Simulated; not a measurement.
# NGeCa3MgRuF6, PBE: a self-consistent calculation at fixed positions

Program: an electronic-structure code (development build), plane waves with its own PAW datasets. The cell is a stack of two films. It was generated, and needn't be a real material.

## Input

Lengths are in Å, energies in eV and positions fractional. Keys for the starting density, mixing and convergence are left out.

```yaml
crystal:
  lattice:
    - [5.022351, -0.061448, -0.064387]
    - [-0.05969, 4.956634, 0.056287]
    - [-0.115756, 0.104176, 9.004374]
  atoms:
    - { symbol: "N", position: [0.747, 0.668153, 0.378815] }
    - { symbol: Ge, position: [0.219702, 0.187617, 0.105138] }
    - { symbol: Ca, position: [0.202815, 0.735745, 0.372569] }
    - { symbol: Ca, position: [0.726702, 0.219844, 0.362323] }
    - { symbol: Ca, position: [0.718706, 0.708433, 0.11813] }
    - { symbol: Mg, position: [0.204871, 0.634138, 0.657704] }
    - { symbol: Ru, position: [0.725767, 0.123215, 0.63291] }
    - { symbol: F, position: [0.899951, 0.784707, 0.581078] }
    - { symbol: F, position: [0.146612, 0.777015, 0.8626] }
    - { symbol: F, position: [0.035054, 0.330083, 0.729852] }
    - { symbol: F, position: [0.513486, 0.438374, 0.701492] }
    - { symbol: F, position: [0.665706, 0.994296, 0.874158] }
    - { symbol: F, position: [0.37106, 0.950681, 0.57307] }
kpoints:
  mp_grid: { grid: [4, 4, 2], shift: [0.5, 0.0, 0.5] }
magnetization:
  spin_polarized: false
scf:
  occupations: { method: fermi_dirac }
  lower_state_search: "off"
hamiltonian:
  pseudopotentials: { kind: paw }
  xc: pbe
basis:
  ecutwfc: 420
```

## Result

- Free energy: -22781.5957 eV per cell, -1752.4304 eV per atom (its zero depends on the PAW datasets)
- Energy extrapolated to zero smearing: -22781.3886 eV per cell
- Valence electrons: 117
- k-points at the start of the run: 16
- Spin: not polarised

Electrons near each atom are the smooth valence density's integral over a sphere (radii in Å: N 1.02, Ge 1.40, Ca 1.40, Mg 1.40, Ru 1.40, F 0.96). The spheres may overlap, only waves up to 11 Å⁻¹ are summed, and the values aren't ionic charges.

| Atom | Electrons |
|---|---|
| N 1 | 4.65 |
| Ge 2 | 12.44 |
| Ca 3 | 8.64 |
| Ca 4 | 8.77 |
| Ca 5 | 8.39 |
| Mg 6 | 10.53 |
| Ru 7 | 15.17 |
| F 8 | 6.78 |
| F 9 | 6.64 |
| F 10 | 6.73 |
| F 11 | 6.73 |
| F 12 | 6.59 |
| F 13 | 6.77 |

Long-wave Fourier components of the smooth valence density, as its integral over the cell times exp(-iG·r), in electrons:

| h k l | d, Å | Re | Im |
|---|---|---|---|
| 0 0 1 | 9.001 | -19.4 | 17.7 |
| 1 0 0 | 5.020 | 3.52 | 4.13 |
| 0 1 0 | 4.955 | 10.8 | 4.45 |
| 0 0 2 | 4.500 | -7.76 | -21.9 |
| 1 0 -1 | 4.432 | 0.72 | -10.2 |
| 0 1 1 | 4.382 | 1.86 | -3.78 |
| 1 0 1 | 4.338 | 0.89 | -8.45 |
| 0 1 -1 | 4.300 | 0.26 | -6.68 |
| 1 -1 0 | 3.569 | -12.3 | 1.40 |
| 1 1 0 | 3.485 | 3.53 | 14.2 |
| 1 0 -2 | 3.394 | 3.46 | -1.29 |
| 0 1 2 | 3.369 | 1.40 | 6.00 |
| 1 -1 -1 | 3.357 | 33.4 | 18.1 |
| 1 0 2 | 3.310 | -6.51 | 1.57 |

This state isn't known to be the ground state.
